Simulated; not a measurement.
# V4Cl4O4, PBEsol: a self-consistent calculation at fixed positions

Program: an electronic-structure code (development build), plane waves with its own PAW datasets. The cell is a slab in vacuum. It was generated, and needn't be a real material.

## Input

Lengths are in Å, energies in eV and positions fractional. Keys for the starting density, mixing and convergence are left out.

```yaml
crystal:
  lattice:
    - [3.928898, 0.0, 0.0]
    - [-0.443566, 8.395891, 0.0]
    - [0.0, 0.0, 22.2051557]
  atoms:
    - { symbol: V, position: [0.008582, 0.984136, 0.48636225] }
    - { symbol: V, position: [0.974387, 0.840786, 0.61720602] }
    - { symbol: V, position: [0.493141, 0.86951, 0.38279398] }
    - { symbol: V, position: [0.478869, 0.719133, 0.52497678] }
    - { symbol: Cl, position: [0.015506, 0.240492, 0.44798056] }
    - { symbol: Cl, position: [0.006251, 0.104061, 0.57725728] }
    - { symbol: Cl, position: [0.48978, 0.6071, 0.423806] }
    - { symbol: Cl, position: [0.489061, 0.470347, 0.55284212] }
    - { symbol: O, position: [0.022291, 0.933693, 0.39689458] }
    - { symbol: O, position: [0.015676, 0.785346, 0.53292208] }
    - { symbol: O, position: [0.486666, 0.941223, 0.47596091] }
    - { symbol: O, position: [0.494157, 0.798828, 0.61006717] }
kpoints:
  mp_grid: { grid: [5, 2, 1], shift: [0.5, 0.5, 0.0] }
magnetization:
  spin_polarized: false
scf:
  occupations: { method: fermi_dirac }
  lower_state_search: "off"
hamiltonian:
  pseudopotentials: { kind: paw }
  xc: pbesol
efield:
  axis: 3
  dipole_correction: true
basis:
  ecutwfc: 420
```

## Result

- Free energy: -18031.7214 eV per cell, -1502.6434 eV per atom (its zero depends on the PAW datasets)
- Energy extrapolated to zero smearing: -18031.3269 eV per cell
- Valence electrons: 104
- k-points at the start of the run: 5
- Spin: not polarised

Electrons near each atom are the smooth valence density's integral over a sphere (radii in Å: V 1.40, Cl 1.28, O 0.95). The spheres may overlap, only waves up to 11 Å⁻¹ are summed, and the values aren't ionic charges.

| Atom | Electrons |
|---|---|
| V 1 | 12.77 |
| V 2 | 12.43 |
| V 3 | 12.03 |
| V 4 | 12.61 |
| Cl 5 | 6.16 |
| Cl 6 | 6.25 |
| Cl 7 | 6.19 |
| Cl 8 | 6.20 |
| O 9 | 5.60 |
| O 10 | 5.75 |
| O 11 | 5.65 |
| O 12 | 5.65 |

Long-wave Fourier components of the smooth valence density, as its integral over the cell times exp(-iG·r), in electrons:

| h k l | d, Å | Re | Im |
|---|---|---|---|
| 0 0 1 | 22.205 | -91.1 | 1.51 |
| 0 0 2 | 11.103 | 58.6 | -2.52 |
| 0 1 0 | 8.396 | 32.0 | 39.7 |
| 0 1 1 | 7.853 | -30.5 | -35.7 |
| 0 1 -1 | 7.853 | -23.2 | -30.4 |
| 0 0 3 | 7.402 | -21.4 | 2.85 |
| 0 1 2 | 6.697 | 20.3 | 21.5 |
| 0 1 -2 | 6.697 | 7.94 | 12.1 |
| 0 1 3 | 5.552 | -8.13 | -5.51 |
| 0 1 -3 | 5.552 | 6.55 | 6.30 |
| 0 0 4 | 5.551 | -5.23 | -2.72 |
| 0 1 4 | 4.631 | 0.99 | -3.41 |
| 0 1 -4 | 4.631 | -13.9 | -16.4 |
| 0 0 5 | 4.441 | 13.6 | 2.55 |

This state isn't known to be the ground state.
